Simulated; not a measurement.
# Er2W2O4H4, a composed functional: a self-consistent calculation at fixed positions

Program: an electronic-structure code (development build), plane waves with its own PAW datasets. The cell is a known structure type with other elements put in, at an estimated volume. It was generated, and needn't be a real material.

## Input

Lengths are in Å, energies in eV and positions fractional. Keys for the starting density, mixing and convergence are left out.

```yaml
crystal:
  lattice:
    - [6.00777126, 0.0, 0.0]
    - [0.0, 3.47476201, 0.0]
    - [-1.78669302, 0.0, 6.11914466]
  atoms:
    - { symbol: Er, position: [0.28392, 0.25, 0.11139] }
    - { symbol: Er, position: [0.71608, 0.75, 0.88861] }
    - { symbol: W, position: [0.2312, 0.75, 0.4264] }
    - { symbol: W, position: [0.7688, 0.25, 0.5736] }
    - { symbol: O, position: [0.1063, 0.75, 0.9087] }
    - { symbol: O, position: [0.8937, 0.25, 0.0913] }
    - { symbol: H, position: [0.1304, 0.75, 0.7686] }
    - { symbol: H, position: [0.8696, 0.25, 0.2314] }
    - { symbol: O, position: [0.5479, 0.75, 0.1612] }
    - { symbol: O, position: [0.4521, 0.25, 0.8388] }
    - { symbol: H, position: [0.6557, 0.75, 0.301] }
    - { symbol: H, position: [0.3443, 0.25, 0.699] }
kpoints:
  mp_grid: { grid: [3, 5, 3], shift: [0.5, 0.5, 0.0] }
magnetization:
  spin_polarized: false
scf:
  occupations: { method: fermi_dirac }
hamiltonian:
  pseudopotentials: { kind: paw }
  xc: { exchange: r2scan, correlation: pbe }
basis:
  ecutwfc: 500
```

## Result

- Free energy: -47312.7943 eV per cell, -3942.7329 eV per atom (its zero depends on the PAW datasets)
- Energy extrapolated to zero smearing: -47312.4544 eV per cell
- Valence electrons: 100
- k-points at the start of the run: 23 (the crystal's symmetry wasn't imposed)
- Spin: not polarised

Electrons near each atom are the smooth valence density's integral over a sphere (radii in Å: Er 1.40, W 1.40, O 0.95, H 0.66). The spheres may overlap, only waves up to 11 Å⁻¹ are summed, and the values aren't ionic charges.

| Atom | Electrons |
|---|---|
| Er 1 | 20.36 |
| Er 2 | 20.36 |
| W 3 | 12.09 |
| W 4 | 12.09 |
| O 5 | 5.98 |
| O 6 | 5.98 |
| H 7 | 1.14 |
| H 8 | 1.14 |
| O 9 | 5.97 |
| O 10 | 5.97 |
| H 11 | 1.15 |
| H 12 | 1.15 |

Long-wave Fourier components of the smooth valence density, as its integral over the cell times exp(-iG·r), in electrons:

| h k l | d, Å | Re | Im |
|---|---|---|---|
| 0 0 1 | 6.119 | 23.7 | 0.00 |
| 1 0 0 | 5.767 | -7.14 | 0.00 |
| 1 0 -1 | 4.945 | 17.9 | 0.00 |
| 1 0 1 | 3.710 | -26.2 | 0.00 |
| 0 1 0 | 3.475 | 0.04 | 0.00 |
| 1 0 -2 | 3.084 | 15.9 | 0.00 |
| 0 0 2 | 3.060 | 11.9 | 0.00 |
| 0 1 1 | 3.022 | -9.66 | 0.00 |
| 0 1 -1 | 3.022 | 9.69 | 0.00 |
| 1 1 0 | 2.976 | -11.2 | 0.00 |
| 1 -1 0 | 2.976 | 11.2 | 0.00 |
| 2 0 -1 | 2.946 | -8.51 | 0.00 |
| 2 0 0 | 2.884 | -30.8 | 0.00 |
| 1 1 -1 | 2.843 | -21.8 | 0.00 |

This state isn't known to be the ground state.
